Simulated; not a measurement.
# LuSi2Ir2, a composed functional: a self-consistent calculation at fixed positions

Program: an electronic-structure code (development build), plane waves with its own PAW datasets. The cell is a known structure type with other elements put in, then strained and with its atoms displaced. It was generated, and needn't be a real material.

## Input

Lengths are in Å, energies in eV and positions fractional. Keys for the starting density, mixing and convergence are left out.

```yaml
crystal:
  lattice:
    - [-0.021094, 4.20009, 0.024548]
    - [4.220131, -0.021094, 0.015596]
    - [2.081762, 2.06155, -4.775553]
  atoms:
    - { symbol: Lu, position: [0.998439, 0.99792, 0.003171] }
    - { symbol: Si, position: [0.3824, 0.375356, 0.240963] }
    - { symbol: Si, position: [0.618887, 0.626008, 0.753365] }
    - { symbol: Ir, position: [0.747763, 0.249063, 0.495551] }
    - { symbol: Ir, position: [0.248934, 0.759389, 0.494514] }
kpoints:
  mp_grid: { grid: [3, 3, 2], shift: [0, 0, 0] }
magnetization:
  spin_polarized: false
scf:
  occupations: { method: fermi_dirac }
hamiltonian:
  pseudopotentials: { kind: paw }
  xc:
    exchange: pbe
    correlation: pbe
    exx: [{ coeff: 0.269, omega: 0.595 }, { coeff: 0.098 }]
basis:
  ecutwfc: 420
```

## Result

The hybrid ran on the mesh above. Its free energy and density were then corrected to a 5×5×4 mesh, by adding the change that a PBE run showed between the two meshes.

- Free energy: -39881.6002 eV per cell, -7976.3200 eV per atom (its zero depends on the PAW datasets)
- Valence electrons: 67
- k-points at the start of the run: 10
- Spin: not polarised

Electrons near each atom are the smooth valence density's integral over a sphere (radii in Å: Lu 1.40, Si 1.40, Ir 1.40). The spheres may overlap, only waves up to 11 Å⁻¹ are summed, and the values aren't ionic charges.

| Atom | Electrons |
|---|---|
| Lu 1 | 22.74 |
| Si 2 | 3.96 |
| Si 3 | 3.92 |
| Ir 4 | 16.18 |
| Ir 5 | 16.18 |

Long-wave Fourier components of the smooth valence density, as its integral over the cell times exp(-iG·r), in electrons:

| h k l | d, Å | Re | Im |
|---|---|---|---|
| 0 0 1 | 4.795 | -6.05 | -1.27 |
| 0 1 0 | 3.873 | 17.6 | 0.24 |
| 1 0 0 | 3.864 | 16.6 | 0.20 |
| 0 1 1 | 3.852 | 16.0 | -0.17 |
| 1 0 1 | 3.831 | 16.8 | -0.23 |
| 1 -1 0 | 2.992 | -0.72 | -0.80 |
| 1 1 1 | 2.962 | -0.67 | -0.23 |
| 1 0 -1 | 2.558 | 16.3 | 0.44 |
| 0 1 -1 | 2.557 | 15.6 | 0.53 |
| 1 -1 -1 | 2.542 | 31.9 | 0.35 |
| 0 1 2 | 2.539 | 16.5 | -0.38 |
| 1 1 0 | 2.535 | 31.8 | 0.09 |
| 1 -1 1 | 2.535 | 31.7 | 0.77 |
| 1 0 2 | 2.530 | 16.1 | -0.44 |

This state isn't known to be the ground state.
